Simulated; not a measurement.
# Pt3S4Cs2, PBE: a self-consistent calculation at fixed positions

Program: an electronic-structure code (development build), plane waves with its own PAW datasets. The cell is strained, with displaced atoms. It was generated, and needn't be a real material.

## Input

Lengths are in Å, energies in eV and positions fractional. Keys for the starting density, mixing and convergence are left out.

```yaml
crystal:
  lattice:
    - [-5.307846, 0.00777, 3.036537]
    - [5.482148, 0.103557, 3.332769]
    - [0.147128, 6.915608, 3.303123]
  atoms:
    - { symbol: Pt, position: [0.015204, 0.004623, 0.016199] }
    - { symbol: S, position: [0.766391, 0.071333, 0.209295] }
    - { symbol: S, position: [0.286785, 0.939496, 0.772483] }
    - { symbol: S, position: [0.915307, 0.240374, 0.779535] }
    - { symbol: S, position: [0.079864, 0.72906, 0.213538] }
    - { symbol: Pt, position: [0.963816, 0.469045, 0.007306] }
    - { symbol: Pt, position: [0.481082, 0.988698, 0.005808] }
    - { symbol: Cs, position: [0.67805, 0.672366, 0.682896] }
    - { symbol: Cs, position: [0.3669, 0.373032, 0.305177] }
kpoints:
  mp_grid: { grid: [4, 4, 3], shift: [0.5, 0.0, 0.5] }
magnetization:
  spin_polarized: false
scf:
  occupations: { method: fermi_dirac, width: 0.0757 }
  lower_state_search: "off"
hamiltonian:
  pseudopotentials: { kind: paw }
  xc: pbe
basis:
  ecutwfc: 420
```

## Result

- Free energy: -52524.1423 eV per cell, -5836.0158 eV per atom (its zero depends on the PAW datasets)
- Energy extrapolated to zero smearing: -52524.1421 eV per cell
- Valence electrons: 96
- k-points at the start of the run: 24
- Spin: not polarised

Electrons near each atom are the smooth valence density's integral over a sphere (radii in Å: Pt 1.40, S 1.32, Cs 1.40). The spheres may overlap, only waves up to 11 Å⁻¹ are summed, and the values aren't ionic charges.

| Atom | Electrons |
|---|---|
| Pt 1 | 17.31 |
| S 2 | 5.81 |
| S 3 | 5.41 |
| S 4 | 5.47 |
| S 5 | 5.77 |
| Pt 6 | 17.14 |
| Pt 7 | 17.40 |
| Cs 8 | 6.70 |
| Cs 9 | 6.70 |

Long-wave Fourier components of the smooth valence density, as the integral over the cell of the density times exp(-iG·r), in electrons:

| h k l | d, Å | Re | Im |
|---|---|---|---|
| 0 0 1 | 6.856 | 47.4 | -2.96 |
| 1 -1 0 | 5.388 | -12.2 | -1.26 |
| 0 1 1 | 5.265 | 15.6 | -1.98 |
| 0 1 0 | 5.125 | 16.2 | -1.61 |
| 1 0 1 | 5.020 | 13.8 | -1.81 |
| 1 0 0 | 4.951 | 15.2 | 1.28 |
| 1 -1 -1 | 4.270 | -19.5 | -0.77 |
| 1 -1 1 | 4.204 | -18.4 | -2.49 |
| 0 1 2 | 3.613 | 16.4 | -4.91 |
| 1 0 2 | 3.511 | 15.6 | -3.54 |
| 0 1 -1 | 3.479 | 17.1 | -2.87 |
| 1 0 -1 | 3.441 | 17.0 | 1.52 |
| 0 0 2 | 3.428 | 18.9 | -5.87 |
| 1 1 1 | 3.180 | 6.63 | -10.2 |

This state isn't known to be the ground state.
